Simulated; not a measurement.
# W4Bi2Cu2O16, a composed functional: a self-consistent calculation at fixed positions

Program: an electronic-structure code (development build), plane waves with its own PAW datasets. The cell is disordered. It was generated, and needn't be a real material.

## Input

Lengths are in Å, energies in eV and positions fractional. Keys for the starting density, mixing and convergence are left out.

```yaml
crystal:
  lattice:
    - [6.375879, -0.724179, 0.63415]
    - [-0.313876, 6.614711, -1.00597]
    - [-0.88957, 0.166989, 7.802399]
  atoms:
    - { symbol: W, position: [0.864555, 0.143088, 0.599263] }
    - { symbol: W, position: [0.487973, 0.782703, 0.134079] }
    - { symbol: W, position: [0.689128, 0.457755, 0.882896] }
    - { symbol: W, position: [0.293719, 0.115866, 0.957411] }
    - { symbol: Bi, position: [0.531537, 0.817923, 0.735051] }
    - { symbol: Bi, position: [0.891527, 0.626697, 0.254481] }
    - { symbol: Cu, position: [0.705049, 0.204105, 0.254803] }
    - { symbol: Cu, position: [0.283146, 0.4153, 0.663019] }
    - { symbol: O, position: [0.090785, 0.604181, 0.990893] }
    - { symbol: O, position: [0.871664, 0.607738, 0.610953] }
    - { symbol: O, position: [0.205042, 0.475456, 0.170184] }
    - { symbol: O, position: [0.122976, 0.432721, 0.395495] }
    - { symbol: O, position: [0.053527, 0.978728, 0.352454] }
    - { symbol: O, position: [0.9501, 0.791774, 0.817293] }
    - { symbol: O, position: [0.134547, 0.740918, 0.509455] }
    - { symbol: O, position: [0.483726, 0.41434, 0.166716] }
    - { symbol: O, position: [0.040337, 0.336587, 0.876429] }
    - { symbol: O, position: [0.47176, 0.001963, 0.458485] }
    - { symbol: O, position: [0.659018, 0.811195, 0.435836] }
    - { symbol: O, position: [0.089942, 0.202252, 0.225231] }
    - { symbol: O, position: [0.767089, 0.117149, 0.962756] }
    - { symbol: O, position: [0.360149, 0.290335, 0.353181] }
    - { symbol: O, position: [0.484033, 0.159489, 0.677184] }
    - { symbol: O, position: [0.597317, 0.543518, 0.499987] }
kpoints:
  mp_grid: { grid: [3, 3, 3], shift: [0.5, 0.5, 0.5] }
magnetization:
  spin_polarized: false
scf:
  occupations: { method: fermi_dirac }
  lower_state_search: "off"
hamiltonian:
  pseudopotentials: { kind: paw }
  xc: { exchange: r2scan, correlation: pbe }
basis:
  ecutwfc: 500
```

## Result

- Free energy: -88681.2785 eV per cell, -3695.0533 eV per atom (its zero depends on the PAW datasets)
- Energy extrapolated to zero smearing: -88680.9417 eV per cell
- Valence electrons: 220
- k-points at the start of the run: 14
- Spin: not polarised

Electrons near each atom are the smooth valence density's integral over a sphere (radii in Å: W 1.40, Bi 1.40, Cu 1.40, O 0.95). The spheres may overlap, only waves up to 11 Å⁻¹ are summed, and the values aren't ionic charges.

| Atom | Electrons |
|---|---|
| W 1 | 11.60 |
| W 2 | 11.69 |
| W 3 | 11.71 |
| W 4 | 11.60 |
| Bi 5 | 12.59 |
| Bi 6 | 12.55 |
| Cu 7 | 18.06 |
| Cu 8 | 18.04 |
| O 9 | 5.35 |
| O 10 | 5.29 |
| O 11 | 5.39 |
| O 12 | 5.33 |
| O 13 | 5.35 |
| O 14 | 5.31 |
| O 15 | 5.30 |
| O 16 | 5.42 |
| O 17 | 5.41 |
| O 18 | 5.32 |
| O 19 | 5.45 |
| O 20 | 5.32 |
| O 21 | 5.37 |
| O 22 | 5.27 |
| O 23 | 5.45 |
| O 24 | 5.36 |

Long-wave Fourier components of the smooth valence density, as the integral over the cell of the density times exp(-iG·r), in electrons:

| h k l | d, Å | Re | Im |
|---|---|---|---|
| 0 0 1 | 7.789 | -8.52 | -4.95 |
| 0 1 0 | 6.544 | -17.3 | -18.8 |
| 1 0 0 | 6.347 | -11.4 | 7.69 |
| 0 1 -1 | 5.359 | 3.77 | -0.21 |
| 1 -1 0 | 5.017 | -3.62 | 12.3 |
| 1 0 -1 | 5.016 | -11.7 | 4.22 |
| 1 0 1 | 4.830 | 7.81 | -6.54 |
| 0 1 1 | 4.722 | -6.35 | -5.69 |
| 1 -1 1 | 4.354 | -14.2 | 2.03 |
| 1 1 0 | 4.203 | -16.8 | 12.9 |
| 1 -1 -1 | 4.094 | -0.24 | -21.2 |
| 0 0 2 | 3.895 | -21.4 | -5.76 |
| 1 1 -1 | 3.877 | -0.61 | -5.72 |
| 0 1 -2 | 3.552 | 5.87 | 0.42 |

This state isn't known to be the ground state.
